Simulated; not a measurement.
# Cr3S4, r2SCAN +U: a self-consistent calculation at fixed positions

Program: an electronic-structure code (development build), plane waves with its own PAW datasets. The cell matches entry 9007442 of the Crystallography Open Database, at 1.045 times its volume per atom.

## Input

Lengths are in Å, energies in eV and positions fractional. Keys for the starting density, mixing and convergence are left out.

```yaml
crystal:
  lattice:
    - [-3.03855084, 1.73919652, 5.71689318]
    - [2.73915334, -1.73919652, 5.71689318]
    - [3.03855084, 1.73919652, -5.71689318]
  atoms:
    - { symbol: Cr, position: [0.0, 0.0, 0.0] }
    - { symbol: Cr, position: [0.263, 0.251, 0.988] }
    - { symbol: Cr, position: [0.737, 0.749, 0.012] }
    - { symbol: S, position: [0.3635, 0.7185, 0.355] }
    - { symbol: S, position: [0.6365, 0.2815, 0.645] }
    - { symbol: S, position: [0.876, 0.196, 0.32] }
    - { symbol: S, position: [0.124, 0.804, 0.68] }
kpoints:
  mp_grid: { grid: [5, 4, 6], shift: [0.0, 0.0, 0.5] }
magnetization:
  spin_polarized: true
scf:
  occupations: { method: fermi_dirac, width: 0.1365 }
hamiltonian:
  pseudopotentials: { kind: paw }
  xc: r2scan
  hubbard:
    projectors: all-electron-ortho-atomic
    sites: [{ species: Cr, l: d, u_eff: 6.96 }]
basis:
  ecutwfc: 500
```

## Result

- Free energy: -13768.1619 eV per cell, -1966.8803 eV per atom (its zero depends on the PAW datasets)
- Energy extrapolated to zero smearing: -13768.1268 eV per cell
- Valence electrons: 66
- k-points at the start of the run: 60
- Spin: collinear
- Total spin moment of the cell: about 10.0 μB

Electrons near each atom are the smooth valence density's integral over a sphere (radii in Å: Cr 1.40, S 1.32). The spheres may overlap, only waves up to 11 Å⁻¹ are summed, and the values aren't ionic charges. The spin moments are the program's own, from other spheres that don't overlap.

| Atom | Electrons | Spin moment, μB |
|---|---|---|
| Cr 1 | 13.37 | 3.48 |
| Cr 2 | 13.46 | 3.32 |
| Cr 3 | 13.46 | 3.32 |
| S 4 | 5.58 | -0.31 |
| S 5 | 5.58 | -0.31 |
| S 6 | 5.56 | -0.35 |
| S 7 | 5.56 | -0.35 |

Long-wave Fourier components of the smooth valence density, as its integral over the cell times exp(-iG·r), in electrons:

| h k l | d, Å | Re | Im |
|---|---|---|---|
| 1 1 -1 | 5.717 | -13.1 | 0.00 |
| 1 0 -1 | 5.210 | 8.66 | 0.00 |
| 0 1 0 | 5.102 | 12.9 | 0.00 |
| 0 1 -1 | 3.328 | 8.66 | 0.00 |
| 1 0 0 | 3.328 | 8.66 | 0.00 |
| 2 1 -2 | 3.220 | 13.3 | 0.00 |
| 1 2 -1 | 3.143 | 12.8 | 0.00 |
| 1 -1 0 | 2.980 | 22.5 | 0.00 |
| 0 0 1 | 2.980 | 22.5 | 0.00 |
| 1 -1 -1 | 2.888 | 22.8 | 0.00 |
| 2 2 -2 | 2.858 | 16.7 | 0.00 |
| 1 1 -2 | 2.657 | -14.8 | 0.00 |
| 2 0 -1 | 2.657 | -14.8 | 0.00 |
| 0 2 -1 | 2.628 | -1.10 | 0.00 |

This state isn't known to be the ground state.
